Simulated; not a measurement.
# Se4TiZr, PBE: a self-consistent calculation at fixed positions

Program: an electronic-structure code (development build), plane waves with its own PAW datasets. The cell is strained, with displaced atoms. It was generated, and needn't be a real material.

## Input

Lengths are in Å, energies in eV and positions fractional. Keys for the starting density, mixing and convergence are left out.

```yaml
crystal:
  lattice:
    - [6.040546, -0.191631, -0.05845]
    - [-0.115261, 3.821302, 0.085198]
    - [-0.059408, 0.143971, 6.297362]
  atoms:
    - { symbol: Se, position: [0.271724, 0.014657, 0.350794] }
    - { symbol: Se, position: [0.753812, 0.969209, 0.682528] }
    - { symbol: Ti, position: [0.980144, 0.015106, 0.9776] }
    - { symbol: Se, position: [0.250332, 0.564484, 0.770331] }
    - { symbol: Se, position: [0.763447, 0.470665, 0.213503] }
    - { symbol: Zr, position: [0.993602, 0.466442, 0.511691] }
kpoints:
  mp_grid: { grid: [3, 5, 3], shift: [0.0, 0.5, 0.0] }
magnetization:
  spin_polarized: false
scf:
  occupations: { method: fermi_dirac }
  lower_state_search: "off"
hamiltonian:
  pseudopotentials: { kind: paw }
  xc: pbe
basis:
  ecutwfc: 420
```

## Result

- Free energy: -28564.0270 eV per cell, -4760.6712 eV per atom (its zero depends on the PAW datasets)
- Energy extrapolated to zero smearing: -28563.9954 eV per cell
- Valence electrons: 88
- k-points at the start of the run: 23
- Spin: not polarised

Electrons near each atom are the smooth valence density's integral over a sphere (radii in Å: Se 1.40, Ti 1.40, Zr 1.40). The spheres may overlap, only waves up to 11 Å⁻¹ are summed, and the values aren't ionic charges.

| Atom | Electrons |
|---|---|
| Se 1 | 14.98 |
| Se 2 | 15.25 |
| Ti 3 | 10.71 |
| Se 4 | 15.21 |
| Se 5 | 15.19 |
| Zr 6 | 10.50 |

Long-wave Fourier components of the smooth valence density, as its integral over the cell times exp(-iG·r), in electrons:

| h k l | d, Å | Re | Im |
|---|---|---|---|
| 0 0 1 | 6.292 | -8.97 | 3.91 |
| 1 0 0 | 6.031 | 19.4 | 1.67 |
| 1 0 -1 | 4.392 | -1.31 | 1.90 |
| 1 0 1 | 4.317 | 4.90 | 6.93 |
| 0 1 0 | 3.813 | 2.04 | 1.46 |
| 0 1 1 | 3.327 | -10.6 | 2.74 |
| 1 -1 0 | 3.316 | -4.55 | 2.08 |
| 0 1 -1 | 3.199 | 7.56 | -1.72 |
| 0 0 2 | 3.146 | -18.5 | 1.38 |
| 1 1 0 | 3.137 | 2.56 | -2.01 |
| 2 0 0 | 3.016 | -30.2 | 7.65 |
| 1 -1 -1 | 2.993 | 49.8 | -0.20 |
| 1 -1 1 | 2.877 | -27.4 | 3.15 |
| 1 1 1 | 2.839 | -22.4 | 6.22 |

This state isn't known to be the ground state.
